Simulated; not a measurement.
# Pb4Ca4Sn4, r2SCAN: a self-consistent calculation at fixed positions

Program: an electronic-structure code (development build), plane waves with its own PAW datasets. The cell is a known structure type with other elements put in, at an estimated volume. It was generated, and needn't be a real material.

## Input

Lengths are in Å, energies in eV and positions fractional. Keys for the starting density, mixing and convergence are left out.

```yaml
crystal:
  lattice:
    - [8.539397, 0.0, 0.0]
    - [0.0, 5.062798, 0.0]
    - [0.0, 0.0, 9.495462]
  atoms:
    - { symbol: Pb, position: [0.648, 0.25, 0.061] }
    - { symbol: Pb, position: [0.852, 0.75, 0.561] }
    - { symbol: Pb, position: [0.148, 0.25, 0.439] }
    - { symbol: Pb, position: [0.352, 0.75, 0.939] }
    - { symbol: Ca, position: [0.518, 0.25, 0.683] }
    - { symbol: Ca, position: [0.982, 0.75, 0.183] }
    - { symbol: Ca, position: [0.018, 0.25, 0.817] }
    - { symbol: Ca, position: [0.482, 0.75, 0.317] }
    - { symbol: Sn, position: [0.268, 0.25, 0.114] }
    - { symbol: Sn, position: [0.232, 0.75, 0.614] }
    - { symbol: Sn, position: [0.768, 0.25, 0.386] }
    - { symbol: Sn, position: [0.732, 0.75, 0.886] }
kpoints:
  mp_grid: { grid: [2, 4, 2], shift: [0.5, 0.5, 0.5] }
magnetization:
  spin_polarized: false
scf:
  occupations: { method: fermi_dirac }
  lower_state_search: "off"
hamiltonian:
  pseudopotentials: { kind: paw }
  xc: r2scan
basis:
  ecutwfc: 500
```

## Result

- Free energy: -79128.8298 eV per cell, -6594.0692 eV per atom (its zero depends on the PAW datasets)
- Energy extrapolated to zero smearing: -79128.7348 eV per cell
- Valence electrons: 152
- k-points at the start of the run: 2
- Spin: not polarised

Electrons near each atom are the smooth valence density's integral over a sphere (radii in Å: Pb 1.40, Ca 1.40, Sn 1.40). The spheres may overlap, only waves up to 11 Å⁻¹ are summed, and the values aren't ionic charges.

| Atom | Electrons |
|---|---|
| Pb 1 | 12.02 |
| Pb 2 | 12.02 |
| Pb 3 | 12.02 |
| Pb 4 | 12.02 |
| Ca 5 | 8.26 |
| Ca 6 | 8.26 |
| Ca 7 | 8.26 |
| Ca 8 | 8.26 |
| Sn 9 | 12.21 |
| Sn 10 | 12.21 |
| Sn 11 | 12.21 |
| Sn 12 | 12.21 |

Long-wave Fourier components of the smooth valence density, as its integral over the cell times exp(-iG·r), in electrons:

| h k l | d, Å | Re | Im |
|---|---|---|---|
| 1 0 1 | 6.349 | -17.0 | 0.00 |
| 1 0 -1 | 6.349 | -17.0 | 0.00 |
| 0 0 2 | 4.748 | 16.9 | 0.00 |
| 0 1 1 | 4.468 | -17.4 | 0.00 |
| 0 1 -1 | 4.468 | 17.4 | 0.00 |
| 2 0 0 | 4.270 | -25.0 | 0.00 |
| 1 0 2 | 4.149 | -16.4 | 0.00 |
| 1 0 -2 | 4.149 | 16.4 | 0.00 |
| 1 1 1 | 3.958 | -3.03 | 0.00 |
| 1 1 -1 | 3.958 | -3.03 | 0.00 |
| 1 -1 1 | 3.958 | 3.03 | 0.00 |
| 1 -1 -1 | 3.958 | 3.03 | 0.00 |
| 2 0 1 | 3.894 | -2.13 | 0.00 |
| 2 0 -1 | 3.894 | 2.13 | 0.00 |

This state isn't known to be the ground state.
